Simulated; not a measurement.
# HgN2Dy2, PBE: a self-consistent calculation at fixed positions

Program: an electronic-structure code (development build), plane waves with its own PAW datasets. The cell is a known structure type with other elements put in, at an estimated volume. It was generated, and needn't be a real material.

## Input

Lengths are in Å, energies in eV and positions fractional. Keys for the starting density, mixing and convergence are left out.

```yaml
crystal:
  lattice:
    - [0.0, 3.97920435, 0.0]
    - [3.97920435, 0.0, 0.0]
    - [1.98960217, 1.98960217, -6.64991039]
  atoms:
    - { symbol: Hg, position: [0.0, 0.0, 0.0] }
    - { symbol: "N", position: [0.25, 0.75, 0.5] }
    - { symbol: "N", position: [0.75, 0.25, 0.5] }
    - { symbol: Dy, position: [0.344, 0.344, 0.312], spin: 5, spin_axis: [0.27554, 0.27554, -0.92095] }
    - { symbol: Dy, position: [0.656, 0.656, 0.688], spin: -5, spin_axis: [0.27554, 0.27554, -0.92095] }
kpoints:
  mp_grid: { grid: [5, 5, 3], shift: [0.5, 0.5, 0.0] }
magnetization:
  noncollinear: true
  spin_orbit: false
scf:
  occupations: { method: fermi_dirac }
hamiltonian:
  pseudopotentials: { kind: paw }
  xc: pbe
basis:
  ecutwfc: 420
```

## Result

- Free energy: -35795.5817 eV per cell, -7159.1163 eV per atom (its zero depends on the PAW datasets)
- Energy extrapolated to zero smearing: -35795.4067 eV per cell
- Valence electrons: 70
- k-points at the start of the run: 24
- Spin: spinor wavefunctions
- Total spin moment of the cell: about (0.0, 0.0, 0.0) μB

Electrons near each atom are the smooth valence density's integral over a sphere (radii in Å: Hg 1.40, N 1.02, Dy 1.40). The spheres may overlap, only waves up to 11 Å⁻¹ are summed, and the values aren't ionic charges. The spin moments are the program's own, under a smooth weight round each atom that overlaps its neighbours', so an atom can show some of a neighbour's spin and they needn't add up to the total.

| Atom | Electrons | Spin moment (x, y, z), μB |
|---|---|---|
| Hg 1 | 18.53 | 0.00, 0.00, 0.00 |
| N 2 | 4.71 | 0.00, 0.00, 0.00 |
| N 3 | 4.71 | 0.00, 0.00, 0.00 |
| Dy 4 | 17.85 | 1.29, 1.29, -4.31 |
| Dy 5 | 17.85 | -1.29, -1.29, 4.31 |

Long-wave Fourier components of the smooth valence density, as its integral over the cell times exp(-iG·r), in electrons:

| h k l | d, Å | Re | Im |
|---|---|---|---|
| 0 0 1 | 6.650 | -5.06 | 0.00 |
| 0 1 0 | 3.812 | -1.42 | 0.00 |
| 0 1 1 | 3.812 | -1.41 | 0.00 |
| 1 0 0 | 3.812 | -1.42 | 0.00 |
| 1 0 1 | 3.812 | -1.41 | 0.00 |
| 0 0 2 | 3.325 | 1.99 | 0.00 |
| 0 1 2 | 2.961 | 36.8 | 0.00 |
| 0 1 -1 | 2.961 | 36.8 | 0.00 |
| 1 0 2 | 2.961 | 36.8 | 0.00 |
| 1 0 -1 | 2.961 | 36.8 | 0.00 |
| 1 1 1 | 2.814 | 29.1 | 0.00 |
| 1 -1 0 | 2.814 | 29.1 | 0.00 |
| 1 1 0 | 2.591 | 8.35 | 0.00 |
| 1 -1 1 | 2.591 | 8.34 | 0.00 |

This state isn't known to be the ground state. An open f shell has many self-consistent states, and a run often ends in a higher one.
